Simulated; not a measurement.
# Eu3VO, a composed functional: a self-consistent calculation at fixed positions

Program: an electronic-structure code (development build), plane waves with its own PAW datasets. The cell is a known structure type with other elements put in, at an estimated volume. It was generated, and needn't be a real material.

## Input

Lengths are in Å, energies in eV and positions fractional. Keys for the starting density, mixing and convergence are left out.

```yaml
crystal:
  lattice:
    - [4.898308, 0.0, 0.0]
    - [0.0, 4.898308, 0.0]
    - [0.0, 0.0, 4.898308]
  atoms:
    - { symbol: Eu, position: [0.5, 0.0, 0.0], spin: 7.0 }
    - { symbol: Eu, position: [0.0, 0.5, 0.0], spin: 7.0 }
    - { symbol: Eu, position: [0.0, 0.0, 0.5], spin: 7.0 }
    - { symbol: V, position: [0.5, 0.5, 0.5], spin: 2.0 }
    - { symbol: O, position: [0.0, 0.0, 0.0] }
kpoints:
  mp_grid: { grid: [4, 4, 4], shift: [0, 0, 0] }
magnetization:
  spin_polarized: true
scf:
  occupations: { method: fermi_dirac }
hamiltonian:
  pseudopotentials: { kind: paw }
  xc: { exchange: pbe, correlation: pbe, exx: { coeff: 0.352 } }
basis:
  ecutwfc: 420
```

## Result

- Free energy: -29782.5421 eV per cell, -5956.5084 eV per atom (its zero depends on the PAW datasets)
- Energy extrapolated to zero smearing: -29782.5402 eV per cell
- Valence electrons: 70
- k-points at the start of the run: 10
- Spin: collinear
- Total spin moment of the cell: about 27.6 μB

Electrons near each atom are the smooth valence density's integral over a sphere (radii in Å: Eu 1.40, V 1.40, O 0.95). The spheres may overlap, only waves up to 11 Å⁻¹ are summed, and the values aren't ionic charges. The spin moments are the program's own, from other spheres that don't overlap.

| Atom | Electrons | Spin moment, μB |
|---|---|---|
| Eu 1 | 14.97 | 6.88 |
| Eu 2 | 14.98 | 6.87 |
| Eu 3 | 14.97 | 6.88 |
| V 4 | 11.80 | 3.75 |
| O 5 | 5.76 | -0.06 |

Long-wave Fourier components of the smooth valence density, as its integral over the cell times exp(-iG·r), in electrons:

| h k l | d, Å | Re | Im |
|---|---|---|---|
| 0 0 1 | 4.898 | 7.98 | 0.00 |
| 0 1 0 | 4.898 | 7.97 | 0.00 |
| 1 0 0 | 4.898 | 7.98 | 0.00 |
| 0 1 1 | 3.464 | 3.14 | 0.00 |
| 0 1 -1 | 3.464 | 3.14 | 0.00 |
| 1 0 1 | 3.464 | 3.16 | 0.00 |
| 1 0 -1 | 3.464 | 3.16 | 0.00 |
| 1 1 0 | 3.464 | 3.14 | 0.00 |
| 1 -1 0 | 3.464 | 3.14 | 0.00 |
| 1 1 1 | 2.828 | -31.4 | 0.00 |
| 1 1 -1 | 2.828 | -31.4 | 0.00 |
| 1 -1 1 | 2.828 | -31.4 | 0.00 |
| 1 -1 -1 | 2.828 | -31.4 | 0.00 |
| 0 0 2 | 2.449 | 35.2 | 0.00 |

This state isn't known to be the ground state.
